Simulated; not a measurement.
# Al2Ag2Se4, a composed functional: a self-consistent calculation at fixed positions

Program: an electronic-structure code (development build), plane waves with its own PAW datasets. The cell is a known structure type with other elements put in, then strained and with its atoms displaced. It was generated, and needn't be a real material.

## Input

Lengths are in Å, energies in eV and positions fractional. Keys for the starting density, mixing and convergence are left out.

```yaml
crystal:
  lattice:
    - [-0.187884, 5.981602, -0.014932]
    - [5.880685, -0.187884, 0.057217]
    - [2.792646, 2.910887, -5.43692]
  atoms:
    - { symbol: Al, position: [0.503693, 0.514399, 0.023919] }
    - { symbol: Al, position: [0.271444, 0.750534, 0.492074] }
    - { symbol: Ag, position: [0.998702, 0.944655, 0.013805] }
    - { symbol: Ag, position: [0.778474, 0.245199, 0.465914] }
    - { symbol: Se, position: [0.420064, 0.41332, 0.682509] }
    - { symbol: Se, position: [0.595753, 0.140045, 0.255918] }
    - { symbol: Se, position: [0.897316, 0.932374, 0.72345] }
    - { symbol: Se, position: [0.132166, 0.584101, 0.226195] }
kpoints:
  mp_grid: { grid: [4, 4, 4], shift: [0.5, 0.5, 0.5] }
magnetization:
  spin_polarized: false
scf:
  occupations: { method: fermi_dirac, width: 0.0653 }
  lower_state_search: "off"
hamiltonian:
  pseudopotentials: { kind: paw }
  xc: { exchange: b88, correlation: pbe }
basis:
  ecutwfc: 420
```

## Result

- Free energy: -38220.6114 eV per cell, -4777.5764 eV per atom (its zero depends on the PAW datasets)
- Energy extrapolated to zero smearing: -38220.6114 eV per cell
- Valence electrons: 108
- k-points at the start of the run: 32
- Spin: not polarised

Electrons near each atom are the smooth valence density's integral over a sphere (radii in Å: Al 1.40, Ag 1.40, Se 1.40). The spheres may overlap, only waves up to 11 Å⁻¹ are summed, and the values aren't ionic charges.

| Atom | Electrons |
|---|---|
| Al 1 | 2.10 |
| Al 2 | 2.01 |
| Ag 3 | 18.18 |
| Ag 4 | 18.52 |
| Se 5 | 15.09 |
| Se 6 | 15.30 |
| Se 7 | 15.26 |
| Se 8 | 15.43 |

Long-wave Fourier components of the smooth valence density, as the integral over the cell of the density times exp(-iG·r), in electrons:

| h k l | d, Å | Re | Im |
|---|---|---|---|
| 0 0 1 | 5.457 | -6.23 | -6.50 |
| 1 0 1 | 5.248 | 16.1 | -14.2 |
| 1 0 0 | 5.230 | 14.2 | 13.9 |
| 0 1 0 | 5.213 | 11.9 | -14.2 |
| 0 1 1 | 5.129 | 8.17 | 26.8 |
| 1 -1 0 | 4.326 | 0.32 | 0.97 |
| 1 1 1 | 4.061 | -0.54 | 13.5 |
| 1 -1 1 | 3.419 | 17.7 | 39.3 |
| 1 -1 -1 | 3.362 | 20.7 | -52.7 |
| 1 1 0 | 3.274 | 34.8 | 45.3 |
| 1 1 2 | 3.241 | 34.6 | -37.7 |
| 0 1 -1 | 3.120 | 16.6 | 16.8 |
| 1 0 2 | 3.113 | 4.43 | 10.5 |
| 1 0 -1 | 3.101 | 15.1 | -12.4 |

This state isn't known to be the ground state.
